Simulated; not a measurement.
# HgCe, PBE: a self-consistent calculation at fixed positions

Program: an electronic-structure code (development build), plane waves with its own PAW datasets. The cell is a known structure type with other elements put in, then strained and with its atoms displaced. It was generated, and needn't be a real material.

## Input

Lengths are in Å, energies in eV and positions fractional. Keys for the starting density, mixing and convergence are left out.

```yaml
crystal:
  lattice:
    - [3.890964, 0.011905, 0.102898]
    - [0.011905, 3.860149, -0.027078]
    - [0.102898, -0.027078, 3.95221]
  atoms:
    - { symbol: Hg, position: [0.019283, 0.949283, 0.967602] }
    - { symbol: Ce, position: [0.523963, 0.477644, 0.509129] }
kpoints:
  mp_grid: { grid: [5, 5, 5], shift: [0.5, 0.5, 0.0] }
magnetization:
  spin_polarized: false
scf:
  occupations: { method: fermi_dirac }
  lower_state_search: "off"
hamiltonian:
  pseudopotentials: { kind: paw }
  xc: pbe
basis:
  ecutwfc: 420
```

## Result

- Free energy: -20389.6621 eV per cell, -10194.8311 eV per atom (its zero depends on the PAW datasets)
- Energy extrapolated to zero smearing: -20389.5032 eV per cell
- Valence electrons: 32
- k-points at the start of the run: 63
- Spin: not polarised

Electrons near each atom are the smooth valence density's integral over a sphere (radii in Å: Hg 1.40, Ce 1.40). The spheres may overlap, only waves up to 11 Å⁻¹ are summed, and the values aren't ionic charges.

| Atom | Electrons |
|---|---|
| Hg 1 | 18.63 |
| Ce 2 | 9.27 |

Long-wave Fourier components of the smooth valence density, as its integral over the cell times exp(-iG·r), in electrons:

| h k l | d, Å | Re | Im |
|---|---|---|---|
| 0 0 1 | 3.948 | 8.18 | 3.45 |
| 1 0 0 | 3.887 | 8.44 | -0.84 |
| 0 1 0 | 3.860 | 7.79 | 3.78 |
| 1 0 1 | 2.845 | 15.9 | 0.13 |
| 0 1 -1 | 2.780 | 15.5 | 2.12 |
| 1 1 0 | 2.748 | 15.2 | 2.22 |
| 0 1 1 | 2.741 | 13.8 | 6.05 |
| 1 -1 0 | 2.730 | 14.0 | -5.97 |
| 1 0 -1 | 2.700 | 14.4 | -3.96 |
| 1 -1 1 | 2.296 | 6.63 | -1.30 |
| 1 1 1 | 2.285 | 5.97 | 3.82 |
| 1 1 -1 | 2.227 | 6.58 | -0.17 |
| 1 -1 -1 | 2.198 | 4.81 | -4.76 |
| 0 0 2 | 1.974 | 8.41 | 2.82 |

This state isn't known to be the ground state.
